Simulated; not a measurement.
# Y12W4, r2SCAN: a self-consistent calculation at fixed positions

Program: an electronic-structure code (development build), plane waves with its own PAW datasets. The cell is a known structure type with other elements put in, at an estimated volume. It was generated, and needn't be a real material.

## Input

Lengths are in Å, energies in eV and positions fractional. Keys for the starting density, mixing and convergence are left out.

```yaml
crystal:
  lattice:
    - [3.2614321, 5.64896392, 0.0]
    - [-3.2614321, 5.64896392, 0.0]
    - [0.0, 0.0, 10.71638454]
  atoms:
    - { symbol: "Y", position: [0.5, 0.5, 0.0] }
    - { symbol: "Y", position: [0.5, 0.0, 0.5] }
    - { symbol: "Y", position: [0.0, 0.5, 0.0] }
    - { symbol: "Y", position: [0.5, 0.5, 0.5] }
    - { symbol: "Y", position: [0.5, 0.0, 0.0] }
    - { symbol: "Y", position: [0.0, 0.5, 0.5] }
    - { symbol: "Y", position: [0.833, 0.833, 0.25] }
    - { symbol: "Y", position: [0.167, 0.666, 0.75] }
    - { symbol: "Y", position: [0.334, 0.833, 0.25] }
    - { symbol: "Y", position: [0.167, 0.167, 0.75] }
    - { symbol: "Y", position: [0.833, 0.334, 0.25] }
    - { symbol: "Y", position: [0.666, 0.167, 0.75] }
    - { symbol: W, position: [0.3333, 0.3334, 0.25] }
    - { symbol: W, position: [0.6666, 0.6667, 0.75] }
    - { symbol: W, position: [0.0, 0.0, 0.0] }
    - { symbol: W, position: [0.0, 0.0, 0.5] }
kpoints:
  mp_grid: { grid: [3, 3, 2], shift: [0.0, 0.0, 0.0] }
magnetization:
  spin_polarized: false
scf:
  occupations: { method: fermi_dirac }
  lower_state_search: "off"
hamiltonian:
  pseudopotentials: { kind: paw }
  xc: r2scan
basis:
  ecutwfc: 500
```

## Result

- Free energy: -87897.0801 eV per cell, -5493.5675 eV per atom (its zero depends on the PAW datasets)
- Energy extrapolated to zero smearing: -87896.8527 eV per cell
- Valence electrons: 188
- k-points at the start of the run: 8
- Spin: not polarised

Electrons near each atom are the smooth valence density's integral over a sphere (radii in Å: Y 1.40, W 1.40). The spheres may overlap, only waves up to 11 Å⁻¹ are summed, and the values aren't ionic charges.

| Atom | Electrons |
|---|---|
| Y 1 | 9.00 |
| Y 2 | 9.01 |
| Y 3 | 9.01 |
| Y 4 | 9.00 |
| Y 5 | 9.01 |
| Y 6 | 9.01 |
| Y 7 | 9.01 |
| Y 8 | 9.01 |
| Y 9 | 9.01 |
| Y 10 | 9.01 |
| Y 11 | 9.01 |
| Y 12 | 9.01 |
| W 13 | 12.20 |
| W 14 | 12.20 |
| W 15 | 12.20 |
| W 16 | 12.20 |

Long-wave Fourier components of the smooth valence density, as its integral over the cell times exp(-iG·r), in electrons:

| h k l | d, Å | Re | Im |
|---|---|---|---|
| 1 0 0 | 5.649 | 2.82 | 0.00 |
| 0 1 0 | 5.649 | 2.82 | 0.00 |
| 1 1 0 | 5.649 | 2.83 | 0.00 |
| 0 0 2 | 5.358 | -0.03 | 0.00 |
| 1 0 1 | 4.997 | -4.97 | -0.01 |
| 1 0 -1 | 4.997 | 4.97 | 0.01 |
| 0 1 1 | 4.997 | -4.97 | 0.01 |
| 0 1 -1 | 4.997 | 4.97 | -0.01 |
| 1 1 1 | 4.997 | 4.97 | 0.00 |
| 1 1 -1 | 4.997 | -4.97 | 0.00 |
| 1 0 2 | 3.888 | 8.05 | 0.00 |
| 1 0 -2 | 3.888 | 8.05 | 0.00 |
| 0 1 2 | 3.888 | 8.05 | 0.00 |
| 0 1 -2 | 3.888 | 8.05 | 0.00 |

This state isn't known to be the ground state.
